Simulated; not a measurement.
# Gd2, PBE +U: a self-consistent calculation at fixed positions

Program: an electronic-structure code (development build), plane waves with its own PAW datasets. The cell matches entry 1526591 of the Crystallography Open Database, at 0.973 times its volume per atom.

## Input

Lengths are in Å, energies in eV and positions fractional. Keys for the starting density, mixing and convergence are left out.

```yaml
crystal:
  lattice:
    - [3.80940899, 0.0, 0.0]
    - [0.0, 3.87371661, 0.0]
    - [0.0, 0.0, 23.14677956]
  atoms:
    - { symbol: Gd, position: [0.5, 0.5, 0.25] }
    - { symbol: Gd, position: [0.5, 0.5, 0.75] }
kpoints:
  mp_grid: { grid: [5, 5, 1], shift: [0.0, 0.5, 0.5] }
magnetization:
  spin_polarized: true
scf:
  occupations: { method: fermi_dirac }
hamiltonian:
  pseudopotentials: { kind: paw }
  xc: pbe
  hubbard:
    projectors: all-electron-ortho-atomic
    sites: [{ species: Gd, l: f, u_eff: 4.64 }]
basis:
  ecutwfc: 420
```

## Result

- Free energy: -18660.2955 eV per cell, -9330.1478 eV per atom (its zero depends on the PAW datasets)
- Energy extrapolated to zero smearing: -18660.2037 eV per cell
- Valence electrons: 36
- k-points at the start of the run: 9
- Spin: collinear
- Total spin moment of the cell: about 17.1 μB

Electrons near each atom are the smooth valence density's integral over a sphere (radii in Å: Gd 1.40). The spheres may overlap, only waves up to 11 Å⁻¹ are summed, and the values aren't ionic charges. The spin moments are the program's own, from other spheres that don't overlap.

| Atom | Electrons | Spin moment, μB |
|---|---|---|
| Gd 1 | 15.55 | 7.90 |
| Gd 2 | 15.55 | 7.90 |

Long-wave Fourier components of the smooth valence density, as its integral over the cell times exp(-iG·r), in electrons:

| h k l | d, Å | Re | Im |
|---|---|---|---|
| 0 0 2 | 11.573 | -34.3 | 0.00 |
| 0 0 4 | 5.787 | 30.1 | 0.00 |
| 0 1 0 | 3.874 | -24.3 | 0.00 |
| 0 0 6 | 3.858 | -25.2 | 0.00 |
| 1 0 0 | 3.809 | -24.0 | 0.00 |
| 0 1 2 | 3.673 | 23.7 | 0.00 |
| 0 1 -2 | 3.673 | 23.7 | 0.00 |
| 1 0 2 | 3.618 | 23.4 | 0.00 |
| 1 0 -2 | 3.618 | 23.4 | 0.00 |
| 0 1 4 | 3.219 | -21.9 | 0.00 |
| 0 1 -4 | 3.219 | -21.9 | 0.00 |
| 1 0 4 | 3.182 | -21.7 | 0.00 |
| 1 0 -4 | 3.182 | -21.7 | 0.00 |
| 0 0 8 | 2.893 | 20.5 | 0.00 |

This state isn't known to be the ground state.
